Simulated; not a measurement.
# Cs2Hg2F6, r2SCAN: a self-consistent calculation at fixed positions

Program: an electronic-structure code (development build), plane waves with its own PAW datasets. The cell is strained, with displaced atoms. It was generated, and needn't be a real material. It carries a charge of +1 e.

## Input

Lengths are in Å, energies in eV and positions fractional. Keys for the starting density, mixing and convergence are left out.

```yaml
crystal:
  lattice:
    - [4.368306, 0.045563, -4.433597]
    - [0.013597, 4.380629, -0.031966]
    - [4.343512, -0.018369, 4.408804]
  atoms:
    - { symbol: Cs, position: [0.00181, 0.998817, 0.995427], spin: 0.1 }
    - { symbol: Cs, position: [0.490699, 0.003122, 0.502765], spin: 0.1 }
    - { symbol: Hg, position: [0.004518, 0.513204, 0.498166], spin: 0.1 }
    - { symbol: Hg, position: [0.50589, 0.479526, 0.006381], spin: 0.1 }
    - { symbol: F, position: [0.245334, 0.509845, 0.728235], spin: 0.1 }
    - { symbol: F, position: [0.741981, 0.501474, 0.255487], spin: 0.1 }
    - { symbol: F, position: [0.010641, 0.989333, 0.508126], spin: 0.1 }
    - { symbol: F, position: [0.498622, 0.988247, 0.998179], spin: 0.1 }
    - { symbol: F, position: [0.257909, 0.505997, 0.263364], spin: 0.1 }
    - { symbol: F, position: [0.750698, 0.496477, 0.739851], spin: 0.1 }
kpoints:
  mp_grid: { grid: [3, 4, 3], shift: [0.5, 0.0, 0.5] }
magnetization:
  spin_polarized: true
scf:
  occupations: { method: fermi_dirac, width: 0.0403 }
hamiltonian:
  pseudopotentials: { kind: paw }
  xc: r2scan
basis:
  ecutwfc: 500
total_charge: 1.0
```

## Result

- Free energy: -43896.5557 eV per cell, -4389.6556 eV per atom (its zero depends on the PAW datasets)
- Energy extrapolated to zero smearing: -43896.5518 eV per cell
- Valence electrons: 99
- k-points at the start of the run: 19
- Spin: collinear
- Total spin moment of the cell: about 0.6 μB

Electrons near each atom are the smooth valence density's integral over a sphere (radii in Å: Cs 1.40, Hg 1.40, F 0.96). The spheres may overlap, only waves up to 11 Å⁻¹ are summed, and the values aren't ionic charges. The spin moments are the program's own, from other spheres that don't overlap.

| Atom | Electrons | Spin moment, μB |
|---|---|---|
| Cs 1 | 6.67 | 0.00 |
| Cs 2 | 6.69 | 0.00 |
| Hg 3 | 18.54 | 0.14 |
| Hg 4 | 18.41 | 0.09 |
| F 5 | 6.70 | 0.08 |
| F 6 | 6.70 | 0.07 |
| F 7 | 6.70 | 0.03 |
| F 8 | 6.69 | 0.03 |
| F 9 | 6.69 | 0.08 |
| F 10 | 6.68 | 0.08 |

Long-wave Fourier components of the smooth valence density, as the integral over the cell of the density times exp(-iG·r), in electrons:

| h k l | d, Å | Re | Im |
|---|---|---|---|
| 1 0 0 | 6.223 | -0.49 | -0.81 |
| 0 0 1 | 6.188 | -2.16 | -0.21 |
| 1 0 -1 | 4.421 | -33.3 | 0.81 |
| 0 1 0 | 4.380 | -33.1 | 0.66 |
| 1 0 1 | 4.356 | -33.2 | 3.97 |
| 1 1 0 | 3.607 | 1.13 | 2.16 |
| 0 1 -1 | 3.585 | 1.97 | -4.18 |
| 0 1 1 | 3.566 | 1.90 | -1.54 |
| 1 -1 0 | 3.558 | -0.46 | -3.87 |
| 1 1 -1 | 3.134 | 20.6 | -0.73 |
| 2 0 0 | 3.111 | 20.7 | -2.30 |
| 1 1 1 | 3.098 | 20.5 | -1.80 |
| 0 0 2 | 3.094 | 20.9 | -1.99 |
| 1 -1 -1 | 3.089 | 20.5 | 0.36 |

This state isn't known to be the ground state.
